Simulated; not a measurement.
# CSnH6, a composed functional: a self-consistent calculation at fixed positions

Program: an electronic-structure code (development build), plane waves with its own PAW datasets. The system is an isolated atom, molecule or cluster in a periodic box.

## Input

Lengths are in Å, energies in eV and positions fractional. Keys for the starting density, mixing and convergence are left out.

```yaml
crystal:
  lattice:
    - [12.022885, 0.0, 0.0]
    - [0.0, 12.57977, 0.0]
    - [0.0, 0.0, 12.980855]
  atoms:
    - { symbol: C, position: [0.519012212, 0.455732349, 0.58573743] }
    - { symbol: Sn, position: [0.487272142, 0.499516138, 0.434498704] }
    - { symbol: H, position: [0.477731246, 0.506776533, 0.637273151] }
    - { symbol: H, position: [0.496403849, 0.374291798, 0.602108787] }
    - { symbol: H, position: [0.608000452, 0.461331211, 0.604682154] }
    - { symbol: H, position: [0.443512402, 0.625708202, 0.430478258] }
    - { symbol: H, position: [0.391628538, 0.416617347, 0.38182567] }
    - { symbol: H, position: [0.608371462, 0.488040325, 0.362726849] }
kpoints:
  mp_grid: { grid: [1, 1, 1], shift: [0.0, 0.0, 0.0] }
magnetization:
  spin_polarized: false
scf:
  occupations: { method: fermi_dirac, width: 0.0658 }
  lower_state_search: "off"
hamiltonian:
  pseudopotentials: { kind: paw }
  xc:
    exchange: { pbe: { weight: 1.0, kappa: 1.071, mu: 0.1002 } }
    correlation: pbe
basis:
  ecutwfc: 420
```

## Result

- Free energy: -6256.4860 eV per cell, -782.0607 eV per atom (its zero depends on the PAW datasets)
- Energy extrapolated to zero smearing: -6256.4860 eV per cell
- Valence electrons: 24
- k-points at the start of the run: 1
- Spin: not polarised

Electrons near each atom are the smooth valence density's integral over a sphere (radii in Å: C 1.06, Sn 1.40, H 0.66). The spheres may overlap, only waves up to 11 Å⁻¹ are summed, and the values aren't ionic charges.

| Atom | Electrons |
|---|---|
| C 1 | 4.50 |
| Sn 2 | 12.72 |
| H 3 | 0.91 |
| H 4 | 0.87 |
| H 5 | 0.85 |
| H 6 | 0.66 |
| H 7 | 0.65 |
| H 8 | 0.64 |

Long-wave Fourier components of the smooth valence density, as its integral over the cell times exp(-iG·r), in electrons:

| h k l | d, Å | Re | Im |
|---|---|---|---|
| 0 0 1 | 12.981 | -20.1 | -3.38 |
| 0 1 0 | 12.580 | -22.3 | -1.86 |
| 1 0 0 | 12.023 | -22.3 | -0.50 |
| 0 1 1 | 9.034 | 19.7 | 4.66 |
| 0 1 -1 | 9.034 | 17.8 | -1.88 |
| 1 0 1 | 8.821 | 17.8 | 3.56 |
| 1 0 -1 | 8.821 | 19.8 | -2.44 |
| 1 1 0 | 8.692 | 21.0 | 1.98 |
| 1 -1 0 | 8.692 | 20.6 | -1.34 |
| 1 1 1 | 7.222 | -17.9 | -4.38 |
| 1 1 -1 | 7.222 | -17.7 | 1.06 |
| 1 -1 1 | 7.222 | -15.6 | -2.31 |
| 1 -1 -1 | 7.222 | -19.1 | 3.99 |
| 0 0 2 | 6.490 | 10.8 | 5.75 |

This state isn't known to be the ground state.
